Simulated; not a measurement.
# FeMn2, PBEsol: a self-consistent calculation at fixed positions

Program: an electronic-structure code (development build), plane waves with its own PAW datasets. The cell is a known structure type with other elements put in, at an estimated volume. It was generated, and needn't be a real material.

## Input

Lengths are in Å, energies in eV and positions fractional. Keys for the starting density, mixing and convergence are left out.

```yaml
crystal:
  lattice:
    - [2.62880139, 0.0, 0.0]
    - [-1.3144007, 2.27660879, 0.0]
    - [0.0, 0.0, 6.43909129]
  atoms:
    - { symbol: Fe, position: [0.0, 0.0, 0.0], spin: 2.34, spin_axis: [0.88002, -0.02523, -0.47427] }
    - { symbol: Mn, position: [0.333333333, 0.666666667, 0.333333333], spin: 2.64, spin_axis: [-0.58026, 0.4333, -0.6896] }
    - { symbol: Mn, position: [0.666666667, 0.333333333, 0.666666667], spin: 2.64, spin_axis: [0.58864, 0.80694, 0.04844] }
kpoints:
  mp_grid: { grid: [8, 8, 3], shift: [0.0, 0.0, 0.5] }
magnetization:
  noncollinear: true
  spin_orbit: false
scf:
  occupations: { method: fermi_dirac }
hamiltonian:
  pseudopotentials: { kind: paw }
  xc: pbesol
basis:
  ecutwfc: 420
```

## Result

The moments were held by a constraint that the input above leaves out: spin_locking {"lock_directions": true}.

- Free energy: -12185.3344 eV per cell, -4061.7781 eV per atom (its zero depends on the PAW datasets)
- Energy extrapolated to zero smearing: -12185.2538 eV per cell
- Valence electrons: 46
- k-points at the start of the run: 45
- Spin: spinor wavefunctions
- Total spin moment of the cell: about (2.0, 2.2, -2.2) μB

Electrons near each atom are the smooth valence density's integral over a sphere (radii in Å: Fe 1.40, Mn 1.40). The spheres may overlap, only waves up to 11 Å⁻¹ are summed, and the values aren't ionic charges. The spin moments are the program's own, under a smooth weight round each atom that overlaps its neighbours', so an atom can show some of a neighbour's spin and they needn't add up to the total.

| Atom | Electrons | Spin moment (x, y, z), μB |
|---|---|---|
| Fe 1 | 15.71 | 1.86, -0.04, -1.01 |
| Mn 2 | 14.65 | -0.96, 0.74, -1.16 |
| Mn 3 | 14.65 | 1.03, 1.41, 0.07 |

Long-wave Fourier components of the smooth valence density, as its integral over the cell times exp(-iG·r), in electrons:

| h k l | d, Å | Re | Im |
|---|---|---|---|
| 0 0 1 | 6.439 | 1.02 | 0.00 |
| 0 0 2 | 3.220 | 1.04 | 0.00 |
| 0 1 0 | 2.277 | 0.96 | 0.00 |
| 1 0 0 | 2.277 | 0.96 | 0.00 |
| 1 -1 0 | 2.277 | 0.96 | 0.00 |
| 1 0 1 | 2.146 | 0.95 | 0.00 |
| 1 0 -1 | 2.146 | 24.8 | 0.00 |
| 0 1 1 | 2.146 | 24.8 | 0.00 |
| 0 1 -1 | 2.146 | 0.95 | 0.00 |
| 1 -1 1 | 2.146 | 24.8 | 0.00 |
| 1 -1 -1 | 2.146 | 0.95 | 0.00 |
| 0 0 3 | 2.146 | 24.8 | 0.00 |
| 0 1 2 | 1.859 | 0.87 | 0.00 |
| 0 1 -2 | 1.859 | 21.5 | 0.00 |
